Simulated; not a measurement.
# Ti2In2Au4, PBE: a self-consistent calculation at fixed positions

Program: an electronic-structure code (development build), plane waves with its own PAW datasets. The cell is strained, with displaced atoms. It was generated, and needn't be a real material.

## Input

Lengths are in Å, energies in eV and positions fractional. Keys for the starting density, mixing and convergence are left out.

```yaml
crystal:
  lattice:
    - [-3.334883, 0.007976, 3.322858]
    - [3.347079, 0.011904, 3.335054]
    - [0.003929, 6.695768, 0.01988]
  atoms:
    - { symbol: Ti, position: [0.001334, 0.00633, 0.493817] }
    - { symbol: Ti, position: [0.504986, 0.498074, 0.004234] }
    - { symbol: In, position: [6.7e-05, 0.008251, 0.008555] }
    - { symbol: In, position: [0.498792, 0.500549, 0.49607] }
    - { symbol: Au, position: [0.003163, 0.50047, 0.251769] }
    - { symbol: Au, position: [0.501907, 0.992301, 0.752351] }
    - { symbol: Au, position: [0.995943, 0.498333, 0.747709] }
    - { symbol: Au, position: [0.503128, 0.002286, 0.246562] }
kpoints:
  mp_grid: { grid: [4, 4, 3], shift: [0.0, 0.5, 0.0] }
magnetization:
  spin_polarized: false
scf:
  occupations: { method: fermi_dirac }
  lower_state_search: "off"
hamiltonian:
  pseudopotentials: { kind: paw }
  xc: pbe
basis:
  ecutwfc: 420
```

## Result

- Free energy: -68794.7264 eV per cell, -8599.3408 eV per atom (its zero depends on the PAW datasets)
- Energy extrapolated to zero smearing: -68794.6323 eV per cell
- Valence electrons: 126
- k-points at the start of the run: 24
- Spin: not polarised

Electrons near each atom are the smooth valence density's integral over a sphere (radii in Å: Ti 1.40, In 1.40, Au 1.40). The spheres may overlap, only waves up to 11 Å⁻¹ are summed, and the values aren't ionic charges.

| Atom | Electrons |
|---|---|
| Ti 1 | 10.66 |
| Ti 2 | 10.67 |
| In 3 | 11.54 |
| In 4 | 11.53 |
| Au 5 | 17.94 |
| Au 6 | 17.89 |
| Au 7 | 17.89 |
| Au 8 | 17.94 |

Long-wave Fourier components of the smooth valence density, as its integral over the cell times exp(-iG·r), in electrons:

| h k l | d, Å | Re | Im |
|---|---|---|---|
| 0 0 1 | 6.696 | 0.18 | -1.58 |
| 0 1 0 | 4.725 | -0.04 | -0.58 |
| 1 0 0 | 4.708 | 0.00 | 0.71 |
| 0 1 1 | 3.870 | 1.14 | -0.64 |
| 1 0 1 | 3.857 | -0.38 | 0.04 |
| 0 1 -1 | 3.851 | 2.60 | 0.13 |
| 1 0 -1 | 3.845 | 0.67 | 0.79 |
| 0 0 2 | 3.348 | -19.1 | -0.54 |
| 1 -1 0 | 3.341 | -19.0 | 1.29 |
| 1 1 0 | 3.329 | -18.9 | -1.13 |
| 1 -1 -1 | 2.991 | 0.10 | 0.82 |
| 1 -1 1 | 2.988 | -0.39 | -1.29 |
| 1 1 1 | 2.988 | 1.34 | -1.28 |
| 1 1 -1 | 2.974 | -1.61 | 0.86 |

This state isn't known to be the ground state.
